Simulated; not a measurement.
# Tm2N2, LDA +U: a self-consistent calculation at fixed positions

Program: an electronic-structure code (development build), plane waves with its own PAW datasets. The cell is a known structure type with other elements put in, at an estimated volume. It was generated, and needn't be a real material.

## Input

Lengths are in Å, energies in eV and positions fractional. Keys for the starting density, mixing and convergence are left out.

```yaml
crystal:
  lattice:
    - [2.36099929, 2.36099929, 0.0]
    - [-2.36099929, 2.36099929, 0.0]
    - [0.0, 0.0, 4.72199857]
  atoms:
    - { symbol: Tm, position: [0.0, 0.0, 0.0], spin: 2.0 }
    - { symbol: Tm, position: [0.5, 0.5, 0.5], spin: -2.0 }
    - { symbol: "N", position: [0.0, 0.0, 0.5] }
    - { symbol: "N", position: [0.5, 0.5, 0.0] }
kpoints:
  mp_grid: { grid: [5, 5, 4], shift: [0.0, 0.0, 0.0] }
magnetization:
  spin_polarized: true
scf:
  occupations: { method: fermi_dirac, width: 0.0129 }
hamiltonian:
  pseudopotentials: { kind: paw }
  xc: lda
  hubbard:
    projectors: all-electron-ortho-atomic
    sites: [{ species: Tm, l: f, u_eff: 4.98 }]
basis:
  ecutwfc: 420
```

## Result

- Free energy: -26116.9698 eV per cell, -6529.2424 eV per atom (its zero depends on the PAW datasets)
- Energy extrapolated to zero smearing: -26116.9698 eV per cell
- Valence electrons: 56
- k-points at the start of the run: 51 (the crystal's symmetry wasn't imposed)
- Spin: collinear
- Total spin moment of the cell: about 0.0 μB

Electrons near each atom are the smooth valence density's integral over a sphere (radii in Å: Tm 1.40, N 1.02). The spheres may overlap, only waves up to 11 Å⁻¹ are summed, and the values aren't ionic charges. The spin moments are the program's own, from other spheres that don't overlap.

| Atom | Electrons | Spin moment, μB |
|---|---|---|
| Tm 1 | 21.13 | 1.94 |
| Tm 2 | 21.13 | -1.94 |
| N 3 | 4.88 | 0.00 |
| N 4 | 4.88 | 0.00 |

Long-wave Fourier components of the smooth valence density, as its integral over the cell times exp(-iG·r), in electrons:

| h k l | d, Å | Re | Im |
|---|---|---|---|
| 0 1 1 | 2.726 | 23.0 | 0.00 |
| 0 1 -1 | 2.726 | 23.0 | 0.00 |
| 1 0 1 | 2.726 | 23.0 | 0.00 |
| 1 0 -1 | 2.726 | 23.0 | 0.00 |
| 1 1 0 | 2.361 | 32.0 | 0.00 |
| 1 -1 0 | 2.361 | 32.0 | 0.00 |
| 0 0 2 | 2.361 | 32.0 | 0.00 |
| 0 2 0 | 1.669 | 21.3 | 0.00 |
| 2 0 0 | 1.669 | 21.3 | 0.00 |
| 1 1 2 | 1.669 | 21.2 | 0.00 |
| 1 1 -2 | 1.669 | 21.2 | 0.00 |
| 1 -1 2 | 1.669 | 21.2 | 0.00 |
| 1 -1 -2 | 1.669 | 21.2 | 0.00 |
| 1 2 1 | 1.424 | 13.1 | 0.00 |

This state isn't known to be the ground state. An open f shell has many self-consistent states, and a run often ends in a higher one.
